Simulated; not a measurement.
# Si4Mg4Ba2, a composed functional: a self-consistent calculation at fixed positions

Program: an electronic-structure code (development build), plane waves with its own PAW datasets. The cell is a known structure type with other elements put in, at an estimated volume. It was generated, and needn't be a real material.

## Input

Lengths are in Å, energies in eV and positions fractional. Keys for the starting density, mixing and convergence are left out.

```yaml
crystal:
  lattice:
    - [4.593558, 0.0, 0.0]
    - [0.0, 4.593558, 0.0]
    - [0.0, 0.0, 11.125598]
  atoms:
    - { symbol: Si, position: [0.0, 0.5, 0.867] }
    - { symbol: Si, position: [0.5, 0.0, 0.133] }
    - { symbol: Mg, position: [0.0, 0.0, 0.0] }
    - { symbol: Mg, position: [0.5, 0.5, 0.0] }
    - { symbol: Mg, position: [0.0, 0.5, 0.631] }
    - { symbol: Mg, position: [0.5, 0.0, 0.369] }
    - { symbol: Ba, position: [0.0, 0.5, 0.253] }
    - { symbol: Ba, position: [0.5, 0.0, 0.747] }
    - { symbol: Si, position: [0.0, 0.0, 0.5] }
    - { symbol: Si, position: [0.5, 0.5, 0.5] }
kpoints:
  mp_grid: { grid: [3, 3, 1], shift: [0, 0, 0] }
magnetization:
  spin_polarized: false
scf:
  occupations: { method: fermi_dirac }
hamiltonian:
  pseudopotentials: { kind: paw }
  xc: { preset: r2scan0, exx: 0.115 }
basis:
  ecutwfc: 500
```

## Result

The hybrid ran on the mesh above. Its free energy and density were then corrected to a 4×4×2 mesh, by adding the change that an r2SCAN run showed between the two meshes.

- Free energy: -22193.4085 eV per cell, -2219.3409 eV per atom (its zero depends on the PAW datasets)
- Valence electrons: 76
- k-points at the start of the run: 3
- Spin: not polarised

Electrons near each atom are the smooth valence density's integral over a sphere (radii in Å: Si 1.40, Mg 1.40, Ba 1.40). The spheres may overlap, only waves up to 11 Å⁻¹ are summed, and the values aren't ionic charges.

| Atom | Electrons |
|---|---|
| Si 1 | 3.30 |
| Si 2 | 3.30 |
| Mg 3 | 9.00 |
| Mg 4 | 9.00 |
| Mg 5 | 9.07 |
| Mg 6 | 9.07 |
| Ba 7 | 7.39 |
| Ba 8 | 7.39 |
| Si 9 | 3.10 |
| Si 10 | 3.10 |

Long-wave Fourier components of the smooth valence density, as the integral over the cell of the density times exp(-iG·r), in electrons:

| h k l | d, Å | Re | Im |
|---|---|---|---|
| 0 0 1 | 11.126 | 3.49 | 0.00 |
| 0 0 2 | 5.563 | 7.23 | 0.00 |
| 0 1 1 | 4.246 | 0.00 | -4.25 |
| 0 1 -1 | 4.246 | 0.00 | 4.25 |
| 1 0 1 | 4.246 | 0.00 | 4.25 |
| 1 0 -1 | 4.246 | 0.00 | -4.25 |
| 0 0 3 | 3.708 | 21.7 | 0.00 |
| 0 1 2 | 3.542 | 0.00 | 11.4 |
| 0 1 -2 | 3.542 | 0.00 | -11.4 |
| 1 0 2 | 3.542 | 0.00 | -11.4 |
| 1 0 -2 | 3.542 | 0.00 | 11.4 |
| 1 1 0 | 3.248 | -7.72 | 0.00 |
| 1 -1 0 | 3.248 | -7.72 | 0.00 |
| 1 1 1 | 3.118 | 20.3 | 0.00 |

This state isn't known to be the ground state.
